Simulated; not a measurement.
# O6Ti2B2, r2SCAN: a self-consistent calculation at fixed positions

Program: an electronic-structure code (development build), plane waves with its own PAW datasets. The cell is strained, with displaced atoms. It was generated, and needn't be a real material.

## Input

Lengths are in Å, energies in eV and positions fractional. Keys for the starting density, mixing and convergence are left out.

```yaml
crystal:
  lattice:
    - [2.276616, 3.923826, 0.037911]
    - [-2.337932, 3.959227, 0.005302]
    - [0.055217, -2.601072, 4.987701]
  atoms:
    - { symbol: O, position: [0.948283, 0.238305, 0.738467] }
    - { symbol: O, position: [0.557928, 0.948416, 0.75161] }
    - { symbol: O, position: [0.255394, 0.540981, 0.756262] }
    - { symbol: O, position: [0.047922, 0.763984, 0.244769] }
    - { symbol: O, position: [0.450411, 0.042361, 0.245603] }
    - { symbol: O, position: [0.742485, 0.423644, 0.233685] }
    - { symbol: Ti, position: [0.980401, 0.988847, 0.000818] }
    - { symbol: Ti, position: [0.521544, 0.505171, 0.512242] }
    - { symbol: B, position: [0.255758, 0.257938, 0.750105] }
    - { symbol: B, position: [0.767506, 0.739974, 0.269213] }
kpoints:
  mp_grid: { grid: [5, 5, 4], shift: [0.0, 0.0, 0.0] }
magnetization:
  spin_polarized: false
scf:
  occupations: { method: fermi_dirac }
  lower_state_search: "off"
hamiltonian:
  pseudopotentials: { kind: paw }
  xc: r2scan
basis:
  ecutwfc: 500
```

## Result

- Free energy: -8744.7053 eV per cell, -874.4705 eV per atom (its zero depends on the PAW datasets)
- Energy extrapolated to zero smearing: -8744.5571 eV per cell
- Valence electrons: 66
- k-points at the start of the run: 51
- Spin: not polarised

Electrons near each atom are the smooth valence density's integral over a sphere (radii in Å: O 0.95, Ti 1.40, B 1.15). The spheres may overlap, only waves up to 11 Å⁻¹ are summed, and the values aren't ionic charges.

| Atom | Electrons |
|---|---|
| O 1 | 5.93 |
| O 2 | 5.98 |
| O 3 | 6.05 |
| O 4 | 5.97 |
| O 5 | 5.88 |
| O 6 | 5.94 |
| Ti 7 | 11.73 |
| Ti 8 | 11.42 |
| B 9 | 5.44 |
| B 10 | 4.77 |

Long-wave Fourier components of the smooth valence density, as its integral over the cell times exp(-iG·r), in electrons:

| h k l | d, Å | Re | Im |
|---|---|---|---|
| 0 0 1 | 5.002 | 0.56 | 0.70 |
| 0 1 0 | 3.867 | 0.93 | 0.05 |
| 1 0 0 | 3.841 | -0.24 | 2.53 |
| 1 1 -1 | 3.801 | 0.44 | 3.70 |
| 0 1 -1 | 3.546 | 9.37 | 1.74 |
| 1 1 0 | 3.505 | 10.8 | 0.83 |
| 1 0 -1 | 3.474 | 9.21 | 0.58 |
| 1 0 1 | 2.746 | 17.9 | -0.67 |
| 0 1 1 | 2.730 | 17.8 | -0.63 |
| 1 1 -2 | 2.702 | 18.3 | 1.35 |
| 0 0 2 | 2.501 | -13.0 | -2.31 |
| 0 1 -2 | 2.410 | 0.17 | 0.09 |
| 1 1 1 | 2.400 | -0.12 | 1.95 |
| 1 0 -2 | 2.371 | -0.77 | 1.15 |

This state isn't known to be the ground state.
